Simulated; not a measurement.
# Li2PbSiS4, r2SCAN with spin-orbit coupling: a self-consistent calculation at fixed positions

Program: an electronic-structure code (development build), plane waves with its own PAW datasets. The cell is strained, with displaced atoms. It was generated, and needn't be a real material.

## Input

Lengths are in Å, energies in eV and positions fractional. Keys for the starting density, mixing and convergence are left out.

```yaml
crystal:
  lattice:
    - [-3.221477, 3.181096, 3.850707]
    - [3.279801, -3.193904, 3.910143]
    - [3.272535, 3.244962, -3.861408]
  atoms:
    - { symbol: Li, position: [0.756639, 0.247269, 0.505627] }
    - { symbol: Li, position: [0.27163, 0.747922, 0.498445] }
    - { symbol: Pb, position: [0.515218, 0.498533, 0.991062] }
    - { symbol: Si, position: [0.979545, 0.98561, 0.968985] }
    - { symbol: S, position: [0.348706, 0.348301, 0.376303] }
    - { symbol: S, position: [0.672535, 0.03092, 0.018334] }
    - { symbol: S, position: [0.967856, 0.951102, 0.602782] }
    - { symbol: S, position: [0.034019, 0.639478, 0.987575] }
kpoints:
  mp_grid: { grid: [4, 4, 4], shift: [0.0, 0.5, 0.5] }
magnetization:
  noncollinear: true
  spin_orbit: true
scf:
  occupations: { method: fermi_dirac }
hamiltonian:
  pseudopotentials: { kind: paw_fr }
  xc: r2scan
basis:
  ecutwfc: 500
```

## Result

- Free energy: -16566.8438 eV per cell, -2070.8555 eV per atom (its zero depends on the PAW datasets)
- Energy extrapolated to zero smearing: -16566.8438 eV per cell
- Valence electrons: 48
- k-points at the start of the run: 32
- Spin: spinor wavefunctions, with every site's spin moment under 0.01 μB

Electrons near each atom are the smooth valence density's integral over a sphere (radii in Å: Li 1.40, Pb 1.40, Si 1.40, S 1.32). The spheres may overlap, only waves up to 11 Å⁻¹ are summed, and the values aren't ionic charges.

| Atom | Electrons |
|---|---|
| Li 1 | 2.83 |
| Li 2 | 2.77 |
| Pb 3 | 11.78 |
| Si 4 | 4.06 |
| S 5 | 5.37 |
| S 6 | 5.55 |
| S 7 | 5.47 |
| S 8 | 5.41 |

Long-wave Fourier components of the smooth valence density, as its integral over the cell times exp(-iG·r), in electrons:

| h k l | d, Å | Re | Im |
|---|---|---|---|
| 0 1 0 | 5.043 | -5.11 | 0.38 |
| 1 0 -1 | 4.969 | -4.59 | 1.23 |
| 0 1 -1 | 4.958 | -4.64 | 0.71 |
| 1 0 0 | 4.941 | -4.35 | 1.57 |
| 0 0 1 | 4.624 | 9.91 | 0.46 |
| 1 -1 0 | 4.551 | 10.3 | -0.29 |
| 1 1 -1 | 3.880 | 0.55 | -0.92 |
| 1 -1 -1 | 3.276 | 3.43 | -0.79 |
| 1 -1 1 | 3.213 | 4.75 | -0.12 |
| 1 1 0 | 2.984 | 11.5 | 8.03 |
| 0 2 -1 | 2.972 | 12.0 | -8.26 |
| 1 1 -2 | 2.961 | 11.5 | 6.47 |
| 2 0 -1 | 2.934 | 10.2 | -10.4 |
| 0 1 1 | 2.758 | -7.92 | 3.83 |

This state isn't known to be the ground state.
